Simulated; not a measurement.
# RhMn3N, r2SCAN0: a self-consistent calculation at fixed positions

Program: an electronic-structure code (development build), plane waves with its own PAW datasets. The cell is a known structure type with other elements put in, then strained and with its atoms displaced. It was generated, and needn't be a real material.

## Input

Lengths are in Å, energies in eV and positions fractional. Keys for the starting density, mixing and convergence are left out.

```yaml
crystal:
  lattice:
    - [3.946907, -0.042842, -0.008263]
    - [-0.042842, 3.944537, 0.009191]
    - [-0.008263, 0.009191, 3.939397]
  atoms:
    - { symbol: Rh, position: [0.000517, 0.00098, 0.021966], spin: 1.0 }
    - { symbol: Mn, position: [0.976116, 0.480665, 0.488964], spin: 4.5 }
    - { symbol: Mn, position: [0.507197, 0.029271, 0.488908], spin: 4.5 }
    - { symbol: Mn, position: [0.50141, 0.489532, 0.97911], spin: 4.5 }
    - { symbol: "N", position: [0.542283, 0.543017, 0.538866] }
kpoints:
  mp_grid: { grid: [3, 3, 3], shift: [0, 0, 0] }
magnetization:
  spin_polarized: true
scf:
  occupations: { method: fermi_dirac }
hamiltonian:
  pseudopotentials: { kind: paw }
  xc: r2scan0
basis:
  ecutwfc: 500
```

## Result

The hybrid ran on the mesh above. Its free energy and density were then corrected to a 5×5×5 mesh, by adding the change that an r2SCAN run showed between the two meshes.

- Free energy: -18507.1697 eV per cell, -3701.4339 eV per atom (its zero depends on the PAW datasets)
- Valence electrons: 67
- k-points at the start of the run: 14
- Spin: collinear
- Total spin moment of the cell: about 5.0 μB

Electrons near each atom are the smooth valence density's integral over a sphere (radii in Å: Rh 1.40, Mn 1.40, N 1.02). The spheres may overlap, only waves up to 11 Å⁻¹ are summed, and the values aren't ionic charges. The spin moments are the program's own, from other spheres that don't overlap.

| Atom | Electrons | Spin moment, μB |
|---|---|---|
| Rh 1 | 16.39 | 0.71 |
| Mn 2 | 15.00 | 3.30 |
| Mn 3 | 14.74 | 3.61 |
| Mn 4 | 14.97 | -3.19 |
| N 5 | 5.39 | -0.04 |

Long-wave Fourier components of the smooth valence density, as the integral over the cell of the density times exp(-iG·r), in electrons:

| h k l | d, Å | Re | Im |
|---|---|---|---|
| 1 0 0 | 3.946 | -2.88 | 3.45 |
| 0 1 0 | 3.944 | -2.86 | -3.44 |
| 0 0 1 | 3.939 | -2.91 | -0.94 |
| 1 -1 0 | 2.820 | 3.52 | -2.35 |
| 1 0 -1 | 2.794 | 3.44 | 0.75 |
| 0 1 1 | 2.793 | 3.00 | -2.09 |
| 1 0 1 | 2.782 | 3.24 | -6.21 |
| 0 1 -1 | 2.781 | 3.69 | 4.90 |
| 1 1 0 | 2.760 | 3.47 | -1.66 |
| 1 -1 -1 | 2.300 | 30.9 | -0.99 |
| 1 -1 1 | 2.287 | 30.7 | 2.64 |
| 1 1 1 | 2.261 | 30.5 | 3.72 |
| 1 1 -1 | 2.260 | 30.0 | 0.35 |
| 2 0 0 | 1.973 | 30.2 | 0.29 |

This state isn't known to be the ground state. The atoms' spin moments are those before the correction to the finer mesh.
